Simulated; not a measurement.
# TbPd3B, HSE06: a self-consistent calculation at fixed positions

Program: an electronic-structure code (development build), plane waves with its own PAW datasets. The cell is a known structure type with other elements put in, at an estimated volume. It was generated, and needn't be a real material.

## Input

Lengths are in Å, energies in eV and positions fractional. Keys for the starting density, mixing and convergence are left out.

```yaml
crystal:
  lattice:
    - [4.120957, 0.0, 0.0]
    - [0.0, 4.120957, 0.0]
    - [0.0, 0.0, 4.120957]
  atoms:
    - { symbol: Tb, position: [0.0, 0.0, 0.0] }
    - { symbol: Pd, position: [0.0, 0.5, 0.5] }
    - { symbol: Pd, position: [0.5, 0.0, 0.5] }
    - { symbol: Pd, position: [0.5, 0.5, 0.0] }
    - { symbol: B, position: [0.5, 0.5, 0.5] }
kpoints:
  mp_grid: { grid: [3, 3, 3], shift: [0, 0, 0] }
magnetization:
  spin_polarized: false
scf:
  occupations: { method: gaussian, width: 0.1518 }
hamiltonian:
  pseudopotentials: { kind: paw }
  xc: hse06
basis:
  ecutwfc: 420
```

## Result

The hybrid ran on the mesh above. Its free energy and density were then corrected to a 5×5×5 mesh, by adding the change that a PBE run showed between the two meshes.

- Free energy: -31023.0828 eV per cell, -6204.6166 eV per atom (its zero depends on the PAW datasets)
- Valence electrons: 76
- Spin: not polarised

Electrons near each atom are the smooth valence density's integral over a sphere (radii in Å: Tb 1.40, Pd 1.40, B 1.15). The spheres may overlap, only waves up to 11 Å⁻¹ are summed, and the values aren't ionic charges.

| Atom | Electrons |
|---|---|
| Tb 1 | 16.81 |
| Pd 2 | 17.79 |
| Pd 3 | 17.79 |
| Pd 4 | 17.79 |
| B 5 | 3.48 |

Long-wave Fourier components of the smooth valence density, as its integral over the cell times exp(-iG·r), in electrons:

| h k l | d, Å | Re | Im |
|---|---|---|---|
| 0 0 1 | 4.121 | -2.07 | 0.00 |
| 0 1 0 | 4.121 | -2.07 | 0.00 |
| 1 0 0 | 4.121 | -2.07 | 0.00 |
| 0 1 1 | 2.914 | 1.07 | 0.00 |
| 0 1 -1 | 2.914 | 1.07 | 0.00 |
| 1 0 1 | 2.914 | 1.07 | 0.00 |
| 1 0 -1 | 2.914 | 1.07 | 0.00 |
| 1 1 0 | 2.914 | 1.07 | 0.00 |
| 1 -1 0 | 2.914 | 1.07 | 0.00 |
| 1 1 1 | 2.379 | 36.4 | 0.00 |
| 1 1 -1 | 2.379 | 36.4 | 0.00 |
| 1 -1 1 | 2.379 | 36.4 | 0.00 |
| 1 -1 -1 | 2.379 | 36.4 | 0.00 |
| 0 0 2 | 2.061 | 31.6 | 0.00 |

This state isn't known to be the ground state.
